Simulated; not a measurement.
# SnCoS4P2, PBE: a self-consistent calculation at fixed positions

Program: an electronic-structure code (development build), plane waves with its own PAW datasets. The cell is a known structure type with other elements put in, at an estimated volume. It was generated, and needn't be a real material.

## Input

Lengths are in Å, energies in eV and positions fractional. Keys for the starting density, mixing and convergence are left out.

```yaml
crystal:
  lattice:
    - [0.0, 5.462985, 0.0]
    - [5.462985, 0.0, 0.0]
    - [2.731493, 2.731493, -5.461872]
  atoms:
    - { symbol: Sn, position: [0.5, 0.5, 0.0] }
    - { symbol: Co, position: [0.0, 0.0, 0.0] }
    - { symbol: S, position: [0.3753, 0.3753, 0.7336] }
    - { symbol: S, position: [0.6247, 0.1089, 0.2664] }
    - { symbol: S, position: [0.8911, 0.8911, 0.7336] }
    - { symbol: S, position: [0.1089, 0.6247, 0.2664] }
    - { symbol: P, position: [0.75, 0.25, 0.5] }
    - { symbol: P, position: [0.25, 0.75, 0.5] }
kpoints:
  mp_grid: { grid: [4, 4, 4], shift: [0.0, 0.0, 0.5] }
magnetization:
  spin_polarized: false
scf:
  occupations: { method: cold, width: 0.0119 }
  lower_state_search: "off"
hamiltonian:
  pseudopotentials: { kind: paw }
  xc: pbe
basis:
  ecutwfc: 420
```

## Result

- Free energy: -16266.0582 eV per cell, -2033.2573 eV per atom (its zero depends on the PAW datasets)
- Energy extrapolated to zero smearing: -16266.0580 eV per cell
- Valence electrons: 65
- k-points at the start of the run: 11
- Spin: not polarised

Electrons near each atom are the smooth valence density's integral over a sphere (radii in Å: Sn 1.40, Co 1.39, S 1.32, P 1.39). The spheres may overlap, only waves up to 11 Å⁻¹ are summed, and the values aren't ionic charges.

| Atom | Electrons |
|---|---|
| Sn 1 | 12.38 |
| Co 2 | 16.54 |
| S 3 | 5.44 |
| S 4 | 5.44 |
| S 5 | 5.44 |
| S 6 | 5.44 |
| P 7 | 4.55 |
| P 8 | 4.55 |

Long-wave Fourier components of the smooth valence density, as its integral over the cell times exp(-iG·r), in electrons:

| h k l | d, Å | Re | Im |
|---|---|---|---|
| 0 0 1 | 5.462 | 17.8 | 0.00 |
| 0 1 1 | 4.886 | 4.65 | 0.00 |
| 1 0 0 | 4.886 | 4.65 | 0.00 |
| 1 0 1 | 4.886 | 4.65 | 0.00 |
| 0 1 0 | 4.886 | 4.65 | 0.00 |
| 1 1 1 | 3.863 | 18.6 | 0.00 |
| 1 -1 0 | 3.863 | 18.6 | 0.00 |
| 1 1 0 | 3.154 | 25.1 | 11.1 |
| 1 1 2 | 3.154 | 25.1 | -11.1 |
| 1 -1 -1 | 3.154 | 25.1 | -11.1 |
| 1 -1 1 | 3.154 | 25.1 | 11.1 |
| 0 1 2 | 3.030 | 4.10 | 0.00 |
| 0 1 -1 | 3.030 | 4.10 | 0.00 |
| 1 0 2 | 3.030 | 4.10 | 0.00 |

This state isn't known to be the ground state.
